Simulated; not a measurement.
# TlCs2F6Bi, LC-ωPBE: a self-consistent calculation at fixed positions

Program: an electronic-structure code (development build), plane waves with its own PAW datasets. The cell matches entry 1525834 of the Crystallography Open Database, at 0.978 times its volume per atom.

## Input

Lengths are in Å, energies in eV and positions fractional. Keys for the starting density, mixing and convergence are left out.

```yaml
crystal:
  lattice:
    - [0.0, 4.827329, 4.827329]
    - [4.827329, 0.0, 4.827329]
    - [4.827329, 4.827329, 0.0]
  atoms:
    - { symbol: Tl, position: [0.5, 0.5, 0.5] }
    - { symbol: Cs, position: [0.25, 0.25, 0.25] }
    - { symbol: Cs, position: [0.75, 0.75, 0.75] }
    - { symbol: F, position: [0.77, 0.23, 0.23] }
    - { symbol: F, position: [0.23, 0.77, 0.23] }
    - { symbol: F, position: [0.23, 0.77, 0.77] }
    - { symbol: F, position: [0.77, 0.23, 0.77] }
    - { symbol: F, position: [0.23, 0.23, 0.77] }
    - { symbol: F, position: [0.77, 0.77, 0.23] }
    - { symbol: Bi, position: [0.0, 0.0, 0.0] }
kpoints:
  mp_grid: { grid: [2, 2, 2], shift: [0, 0, 0] }
magnetization:
  spin_polarized: false
scf:
  occupations: { method: cold, width: 0.0935 }
hamiltonian:
  pseudopotentials: { kind: paw }
  xc: lc_wpbe
basis:
  ecutwfc: 420
```

## Result

The hybrid ran on the mesh above. Its free energy and density were then corrected to a 3×3×3 mesh, by adding the change that a PBE run showed between the two meshes.

- Free energy: -40020.9204 eV per cell, -4002.0920 eV per atom (its zero depends on the PAW datasets)
- Valence electrons: 88
- k-points at the start of the run: 3
- Spin: not polarised

Electrons near each atom are the smooth valence density's integral over a sphere (radii in Å: Tl 1.40, Cs 1.40, F 0.96, Bi 1.40). The spheres may overlap, only waves up to 11 Å⁻¹ are summed, and the values aren't ionic charges.

| Atom | Electrons |
|---|---|
| Tl 1 | 11.18 |
| Cs 2 | 6.68 |
| Cs 3 | 6.68 |
| F 4 | 6.72 |
| F 5 | 6.72 |
| F 6 | 6.72 |
| F 7 | 6.72 |
| F 8 | 6.72 |
| F 9 | 6.72 |
| Bi 10 | 12.67 |

Long-wave Fourier components of the smooth valence density, as its integral over the cell times exp(-iG·r), in electrons:

| h k l | d, Å | Re | Im |
|---|---|---|---|
| 0 1 0 | 5.574 | 6.30 | 0.00 |
| 1 0 0 | 5.574 | 6.30 | 0.00 |
| 1 1 1 | 5.574 | 6.30 | 0.00 |
| 0 0 1 | 5.574 | 6.30 | 0.00 |
| 0 1 1 | 4.827 | 23.2 | 0.00 |
| 1 0 1 | 4.827 | 23.2 | 0.00 |
| 1 1 0 | 4.827 | 23.2 | 0.00 |
| 1 -1 0 | 3.413 | 13.1 | 0.00 |
| 1 2 1 | 3.413 | 13.1 | 0.00 |
| 2 1 1 | 3.413 | 13.1 | 0.00 |
| 0 1 -1 | 3.413 | 13.1 | 0.00 |
| 1 0 -1 | 3.413 | 13.1 | 0.00 |
| 1 1 2 | 3.413 | 13.1 | 0.00 |
| 0 2 1 | 2.911 | -0.44 | 0.00 |

This state isn't known to be the ground state.
